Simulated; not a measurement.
# K2Ag4P2S8, PBE: a self-consistent calculation at fixed positions

Program: an electronic-structure code (development build), plane waves with its own PAW datasets. The cell is strained, with displaced atoms. It was generated, and needn't be a real material.

## Input

Lengths are in Å, energies in eV and positions fractional. Keys for the starting density, mixing and convergence are left out.

```yaml
crystal:
  lattice:
    - [-0.03841, 6.850264, 8.546622]
    - [3.460502, -3.457205, 4.283782]
    - [3.377839, 3.396668, -4.265778]
  atoms:
    - { symbol: K, position: [0.266803, 0.202643, 0.729245] }
    - { symbol: K, position: [0.741428, 0.727227, 0.219137] }
    - { symbol: Ag, position: [0.370009, 0.845396, 0.128398] }
    - { symbol: Ag, position: [0.861245, 0.41747, 0.673689] }
    - { symbol: Ag, position: [0.107135, 0.651262, 0.371965] }
    - { symbol: Ag, position: [0.649175, 0.059232, 0.837649] }
    - { symbol: P, position: [0.988998, 0.974111, 0.957152] }
    - { symbol: P, position: [0.509763, 0.505244, 0.525884] }
    - { symbol: S, position: [0.139879, 0.21688, 0.209526] }
    - { symbol: S, position: [0.681577, 0.675754, 0.7114] }
    - { symbol: S, position: [0.331826, 0.728203, 0.675946] }
    - { symbol: S, position: [0.816983, 0.273618, 0.174175] }
    - { symbol: S, position: [0.458448, 0.472595, 0.127919] }
    - { symbol: S, position: [0.012165, 0.965039, 0.676213] }
    - { symbol: S, position: [0.010837, 0.688263, 0.002513] }
    - { symbol: S, position: [0.527556, 0.16764, 0.506732] }
kpoints:
  mp_grid: { grid: [2, 3, 3], shift: [0.5, 0.0, 0.0] }
magnetization:
  spin_polarized: false
scf:
  occupations: { method: fermi_dirac }
  lower_state_search: "off"
hamiltonian:
  pseudopotentials: { kind: paw }
  xc: pbe
basis:
  ecutwfc: 420
```

## Result

- Free energy: -42168.9964 eV per cell, -2635.5623 eV per atom (its zero depends on the PAW datasets)
- Energy extrapolated to zero smearing: -42168.9919 eV per cell
- Valence electrons: 152
- k-points at the start of the run: 9
- Spin: not polarised

Electrons near each atom are the smooth valence density's integral over a sphere (radii in Å: K 1.40, Ag 1.40, P 1.39, S 1.32). The spheres may overlap, only waves up to 11 Å⁻¹ are summed, and the values aren't ionic charges.

| Atom | Electrons |
|---|---|
| K 1 | 7.84 |
| K 2 | 7.85 |
| Ag 3 | 17.92 |
| Ag 4 | 17.98 |
| Ag 5 | 18.06 |
| Ag 6 | 18.10 |
| P 7 | 5.36 |
| P 8 | 4.61 |
| S 9 | 5.22 |
| S 10 | 5.55 |
| S 11 | 5.22 |
| S 12 | 5.14 |
| S 13 | 5.18 |
| S 14 | 5.74 |
| S 15 | 5.54 |
| S 16 | 5.34 |

Long-wave Fourier components of the smooth valence density, as the integral over the cell of the density times exp(-iG·r), in electrons:

| h k l | d, Å | Re | Im |
|---|---|---|---|
| 1 0 0 | 10.690 | 2.35 | 4.30 |
| 0 1 0 | 5.806 | -0.22 | 14.0 |
| 0 0 1 | 5.716 | 2.83 | 7.37 |
| 1 1 0 | 5.353 | -1.76 | -2.42 |
| 0 1 -1 | 5.347 | -1.99 | -4.19 |
| 2 0 0 | 5.345 | -4.28 | 0.49 |
| 1 0 -1 | 5.326 | 12.4 | 3.81 |
| 1 1 -1 | 5.262 | 0.51 | 1.57 |
| 1 -1 0 | 4.883 | -35.8 | -5.05 |
| 1 0 1 | 4.798 | -37.7 | 0.87 |
| 1 -1 1 | 4.413 | 2.23 | 11.7 |
| 2 1 -1 | 4.274 | -49.2 | -5.35 |
| 2 0 -1 | 4.174 | -1.75 | 15.5 |
| 2 1 0 | 4.166 | -1.23 | -6.63 |

This state isn't known to be the ground state.
